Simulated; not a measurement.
# Ce4Rh4Sn4, r2SCAN: a self-consistent calculation at fixed positions

Program: an electronic-structure code (development build), plane waves with its own PAW datasets. The cell is a known structure type with other elements put in, then strained and with its atoms displaced. It was generated, and needn't be a real material.

## Input

Lengths are in Å, energies in eV and positions fractional. Keys for the starting density, mixing and convergence are left out.

```yaml
crystal:
  lattice:
    - [7.43123, 0.005581, 0.005528]
    - [0.005899, 7.872145, 0.010493]
    - [0.003451, 0.006198, 4.623288]
  atoms:
    - { symbol: Ce, position: [0.468318, 0.205384, 0.755163] }
    - { symbol: Ce, position: [0.51131, 0.778064, 0.25221] }
    - { symbol: Ce, position: [0.002127, 0.688534, 0.252338] }
    - { symbol: Ce, position: [0.975488, 0.290734, 0.735756] }
    - { symbol: Rh, position: [0.69202, 0.586899, 0.74124] }
    - { symbol: Rh, position: [0.285485, 0.412657, 0.227375] }
    - { symbol: Rh, position: [0.798092, 0.091497, 0.242064] }
    - { symbol: Rh, position: [0.224665, 0.911504, 0.741928] }
    - { symbol: Sn, position: [0.809612, 0.915853, 0.741928] }
    - { symbol: Sn, position: [0.176839, 0.097818, 0.289909] }
    - { symbol: Sn, position: [0.665887, 0.435013, 0.229746] }
    - { symbol: Sn, position: [0.268607, 0.586168, 0.731775] }
kpoints:
  mp_grid: { grid: [3, 3, 4], shift: [0.5, 0.5, 0.5] }
magnetization:
  spin_polarized: false
scf:
  occupations: { method: fermi_dirac }
  lower_state_search: standard
hamiltonian:
  pseudopotentials: { kind: paw }
  xc: r2scan
basis:
  ecutwfc: 500
```

## Result

- Free energy: -76183.6337 eV per cell, -6348.6361 eV per atom (its zero depends on the PAW datasets)
- Energy extrapolated to zero smearing: -76183.2991 eV per cell
- Valence electrons: 172
- k-points at the start of the run: 18
- Spin: not polarised

Electrons near each atom are the smooth valence density's integral over a sphere (radii in Å: Ce 1.40, Rh 1.40, Sn 1.40). The spheres may overlap, only waves up to 11 Å⁻¹ are summed, and the values aren't ionic charges.

| Atom | Electrons |
|---|---|
| Ce 1 | 9.30 |
| Ce 2 | 9.31 |
| Ce 3 | 9.31 |
| Ce 4 | 9.33 |
| Rh 5 | 16.36 |
| Rh 6 | 16.38 |
| Rh 7 | 16.26 |
| Rh 8 | 16.32 |
| Sn 9 | 12.43 |
| Sn 10 | 12.51 |
| Sn 11 | 12.55 |
| Sn 12 | 12.54 |

Long-wave Fourier components of the smooth valence density, as its integral over the cell times exp(-iG·r), in electrons:

| h k l | d, Å | Re | Im |
|---|---|---|---|
| 0 1 0 | 7.872 | -3.34 | 0.12 |
| 1 0 0 | 7.431 | 0.59 | -2.23 |
| 1 1 0 | 5.408 | 16.3 | -1.20 |
| 1 -1 0 | 5.400 | 19.7 | 2.78 |
| 0 0 1 | 4.623 | -2.59 | 0.44 |
| 0 1 1 | 3.991 | -25.1 | 1.06 |
| 0 1 -1 | 3.982 | 18.2 | -4.63 |
| 0 2 0 | 3.936 | 20.4 | -5.11 |
| 1 0 1 | 3.928 | -0.96 | 2.32 |
| 1 0 -1 | 3.923 | -4.34 | 2.99 |
| 2 0 0 | 3.716 | -46.2 | -3.77 |
| 1 1 1 | 3.519 | 10.2 | 2.79 |
| 1 -1 -1 | 3.513 | -13.0 | 6.51 |
| 1 -1 1 | 3.511 | 11.4 | -4.90 |

This state isn't known to be the ground state.
